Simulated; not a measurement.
# Rb4Cu4O4, PBE +U: a self-consistent calculation at fixed positions

Program: an electronic-structure code (development build), plane waves with its own PAW datasets. The cell matches entry 1527532 of the Crystallography Open Database, at 1.043 times its volume per atom.

## Input

Lengths are in Å, energies in eV and positions fractional. Keys for the starting density, mixing and convergence are left out.

```yaml
crystal:
  lattice:
    - [-4.84730912, 4.84730912, 2.94590648]
    - [4.84730912, -4.84730912, 2.94590648]
    - [4.84730912, 4.84730912, -2.94590648]
  atoms:
    - { symbol: Rb, position: [0.25, 0.43, 0.18] }
    - { symbol: Rb, position: [0.57, 0.75, 0.82] }
    - { symbol: Rb, position: [0.25, 0.07, 0.82] }
    - { symbol: Rb, position: [0.93, 0.75, 0.18] }
    - { symbol: Cu, position: [0.897, 0.1, 0.497] }
    - { symbol: Cu, position: [0.9, 0.397, 0.797] }
    - { symbol: Cu, position: [0.603, 0.4, 0.503] }
    - { symbol: Cu, position: [0.6, 0.103, 0.203] }
    - { symbol: O, position: [0.75, 0.93, 0.18] }
    - { symbol: O, position: [0.07, 0.25, 0.82] }
    - { symbol: O, position: [0.75, 0.57, 0.82] }
    - { symbol: O, position: [0.43, 0.25, 0.18] }
kpoints:
  mp_grid: { grid: [4, 4, 3], shift: [0.0, 0.0, 0.5] }
magnetization:
  spin_polarized: false
scf:
  occupations: { method: fermi_dirac }
hamiltonian:
  pseudopotentials: { kind: paw }
  xc: pbe
  hubbard:
    projectors: all-electron-ortho-atomic
    sites: [{ species: Cu, l: d, u_eff: 4.7 }]
basis:
  ecutwfc: 420
```

## Result

- Free energy: -41834.1425 eV per cell, -3486.1785 eV per atom (its zero depends on the PAW datasets)
- Energy extrapolated to zero smearing: -41834.1423 eV per cell
- Valence electrons: 136
- k-points at the start of the run: 26
- Spin: not polarised

Electrons near each atom are the smooth valence density's integral over a sphere (radii in Å: Rb 1.40, Cu 1.40, O 0.95). The spheres may overlap, only waves up to 11 Å⁻¹ are summed, and the values aren't ionic charges.

| Atom | Electrons |
|---|---|
| Rb 1 | 7.55 |
| Rb 2 | 7.55 |
| Rb 3 | 7.55 |
| Rb 4 | 7.55 |
| Cu 5 | 18.14 |
| Cu 6 | 18.14 |
| Cu 7 | 18.14 |
| Cu 8 | 18.14 |
| O 9 | 5.49 |
| O 10 | 5.49 |
| O 11 | 5.49 |
| O 12 | 5.49 |

Eigenvalues of the Hubbard occupation matrices (for one spin):

- Cu 5 3d: 0.93 1.00 1.00 1.00 1.00
- Cu 6 3d: 0.93 1.00 1.00 1.00 1.00
- Cu 7 3d: 0.93 1.00 1.00 1.00 1.00
- Cu 8 3d: 0.93 1.00 1.00 1.00 1.00

Long-wave Fourier components of the smooth valence density, as the integral over the cell of the density times exp(-iG·r), in electrons:

| h k l | d, Å | Re | Im |
|---|---|---|---|
| 0 0 1 | 6.855 | -2.53 | 0.00 |
| 1 -1 0 | 6.855 | -2.53 | 0.00 |
| 0 1 0 | 5.035 | 0.00 | -39.7 |
| 0 1 -1 | 5.035 | 0.00 | 39.7 |
| 1 0 0 | 5.035 | 0.00 | 39.7 |
| 1 0 -1 | 5.035 | 0.00 | -39.7 |
| 1 -1 1 | 4.847 | -11.0 | 0.00 |
| 1 -1 -1 | 4.847 | -11.0 | 0.00 |
| 2 -1 0 | 3.492 | 0.00 | 11.2 |
| 0 1 1 | 3.492 | 0.00 | -11.2 |
| 0 1 -2 | 3.492 | 0.00 | 9.96 |
| 1 0 1 | 3.492 | 0.00 | 9.96 |
| 1 0 -2 | 3.492 | 0.00 | -11.2 |
| 1 -2 0 | 3.492 | 0.00 | 9.96 |

This state isn't known to be the ground state.
